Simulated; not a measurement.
# Ge4F8, a composed functional: a self-consistent calculation at fixed positions

Program: an electronic-structure code (development build), plane waves with its own PAW datasets. The cell is strained, with displaced atoms. It was generated, and needn't be a real material.

## Input

Lengths are in Å, energies in eV and positions fractional. Keys for the starting density, mixing and convergence are left out.

```yaml
crystal:
  lattice:
    - [4.668999, -0.016993, 0.021069]
    - [-0.018721, 5.078173, 0.003031]
    - [0.037405, 0.004885, 8.264477]
  atoms:
    - { symbol: Ge, position: [0.219101, 0.990675, 0.122729] }
    - { symbol: Ge, position: [0.243225, 0.969971, 0.630364] }
    - { symbol: Ge, position: [0.741257, 0.529892, 0.86889] }
    - { symbol: Ge, position: [0.706816, 0.493999, 0.361493] }
    - { symbol: F, position: [0.99335, 0.090016, 0.985279] }
    - { symbol: F, position: [0.526237, 0.936692, 0.496072] }
    - { symbol: F, position: [0.467394, 0.413073, 0.005325] }
    - { symbol: F, position: [0.993886, 0.567171, 0.531098] }
    - { symbol: F, position: [0.033287, 0.238113, 0.266994] }
    - { symbol: F, position: [0.458113, 0.756328, 0.772125] }
    - { symbol: F, position: [0.593594, 0.265797, 0.713981] }
    - { symbol: F, position: [0.960986, 0.776367, 0.217108] }
kpoints:
  mp_grid: { grid: [4, 4, 2], shift: [0.0, 0.5, 0.0] }
magnetization:
  spin_polarized: false
scf:
  occupations: { method: fermi_dirac }
  lower_state_search: "off"
hamiltonian:
  pseudopotentials: { kind: paw }
  xc:
    exchange: { pbe: { weight: 1.0, kappa: 0.791, mu: 0.1904 } }
    correlation: { pbe: { weight: 1.0, beta: 0.0747 } }
basis:
  ecutwfc: 420
```

## Result

- Free energy: -23557.9160 eV per cell, -1963.1597 eV per atom (its zero depends on the PAW datasets)
- Energy extrapolated to zero smearing: -23557.9160 eV per cell
- Valence electrons: 112
- k-points at the start of the run: 16
- Spin: not polarised

Electrons near each atom are the smooth valence density's integral over a sphere (radii in Å: Ge 1.40, F 0.96). The spheres may overlap, only waves up to 11 Å⁻¹ are summed, and the values aren't ionic charges.

| Atom | Electrons |
|---|---|
| Ge 1 | 14.25 |
| Ge 2 | 13.31 |
| Ge 3 | 13.25 |
| Ge 4 | 12.42 |
| F 5 | 6.84 |
| F 6 | 6.77 |
| F 7 | 6.73 |
| F 8 | 6.65 |
| F 9 | 6.71 |
| F 10 | 6.76 |
| F 11 | 6.68 |
| F 12 | 6.76 |

Long-wave Fourier components of the smooth valence density, as its integral over the cell times exp(-iG·r), in electrons:

| h k l | d, Å | Re | Im |
|---|---|---|---|
| 0 0 1 | 8.264 | 1.17 | 1.58 |
| 0 1 0 | 5.078 | 1.24 | 2.87 |
| 1 0 0 | 4.669 | 0.22 | 2.07 |
| 0 1 1 | 4.329 | -3.07 | -8.32 |
| 0 1 -1 | 4.324 | 3.68 | -4.73 |
| 0 0 2 | 4.132 | -2.24 | -3.83 |
| 1 0 1 | 4.081 | 2.34 | -22.0 |
| 1 0 -1 | 4.049 | 4.84 | 17.2 |
| 1 -1 0 | 3.450 | 4.24 | -37.4 |
| 1 1 0 | 3.424 | 8.43 | -38.5 |
| 0 1 2 | 3.207 | 2.77 | -37.2 |
| 0 1 -2 | 3.203 | -0.15 | 33.8 |
| 1 -1 1 | 3.190 | 22.2 | -10.2 |
| 1 -1 -1 | 3.177 | 21.8 | 10.6 |

This state isn't known to be the ground state.
